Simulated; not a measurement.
# TiS2, a composed functional +U: a self-consistent calculation at fixed positions

Program: an electronic-structure code (development build), plane waves with its own PAW datasets. The cell is a crystal's, with a point defect. It was generated, and needn't be a real material.

## Input

Lengths are in Å, energies in eV and positions fractional. Keys for the starting density, mixing and convergence are left out.

```yaml
crystal:
  lattice:
    - [1.711862, 3.000936, 0.008074]
    - [-1.698656, 2.993311, -0.007217]
    - [0.027355, 0.000885, 6.16198]
  atoms:
    - { symbol: Ti, position: [0.989771, 0.98073, 0.997371] }
    - { symbol: S, position: [0.356462, 0.324636, 0.255579] }
    - { symbol: S, position: [0.652653, 0.671997, 0.770664] }
kpoints:
  mp_grid: { grid: [6, 6, 3], shift: [0.0, 0.0, 0.0] }
magnetization:
  spin_polarized: false
scf:
  occupations: { method: cold, width: 0.0743 }
hamiltonian:
  pseudopotentials: { kind: paw }
  xc: { exchange: b88, correlation: pbe }
  hubbard:
    projectors: all-electron-ortho-atomic
    sites: [{ species: Ti, l: d, u_eff: 6.87 }]
basis:
  ecutwfc: 420
```

## Result

- Free energy: -4314.0603 eV per cell, -1438.0201 eV per atom (its zero depends on the PAW datasets)
- Energy extrapolated to zero smearing: -4314.0603 eV per cell
- Valence electrons: 24
- k-points at the start of the run: 56
- Spin: not polarised

Electrons near each atom are the smooth valence density's integral over a sphere (radii in Å: Ti 1.40, S 1.32). The spheres may overlap, only waves up to 11 Å⁻¹ are summed, and the values aren't ionic charges.

| Atom | Electrons |
|---|---|
| Ti 1 | 10.83 |
| S 2 | 5.31 |
| S 3 | 5.44 |

Eigenvalues of the Hubbard occupation matrices (for one spin):

- Ti 1 3d: 0.08 0.09 0.10 0.43 0.46

Long-wave Fourier components of the smooth valence density, as its integral over the cell times exp(-iG·r), in electrons:

| h k l | d, Å | Re | Im |
|---|---|---|---|
| 0 0 1 | 6.162 | 10.7 | 0.10 |
| 0 0 2 | 3.081 | 1.87 | 1.13 |
| 1 1 0 | 2.997 | 4.70 | 1.33 |
| 1 0 0 | 2.970 | 3.93 | 0.57 |
| 0 1 0 | 2.959 | 4.62 | 0.85 |
| 1 1 1 | 2.696 | 10.1 | 0.92 |
| 1 1 -1 | 2.695 | 2.42 | 0.87 |
| 1 0 1 | 2.684 | 2.88 | 0.92 |
| 0 1 -1 | 2.675 | 10.1 | 1.03 |
| 1 0 -1 | 2.667 | 9.65 | 0.50 |
| 0 1 1 | 2.659 | 2.55 | 1.16 |
| 1 1 2 | 2.149 | 6.39 | 0.92 |
| 1 1 -2 | 2.148 | 5.73 | 0.91 |
| 1 0 2 | 2.147 | 6.16 | 0.30 |

This state isn't known to be the ground state.
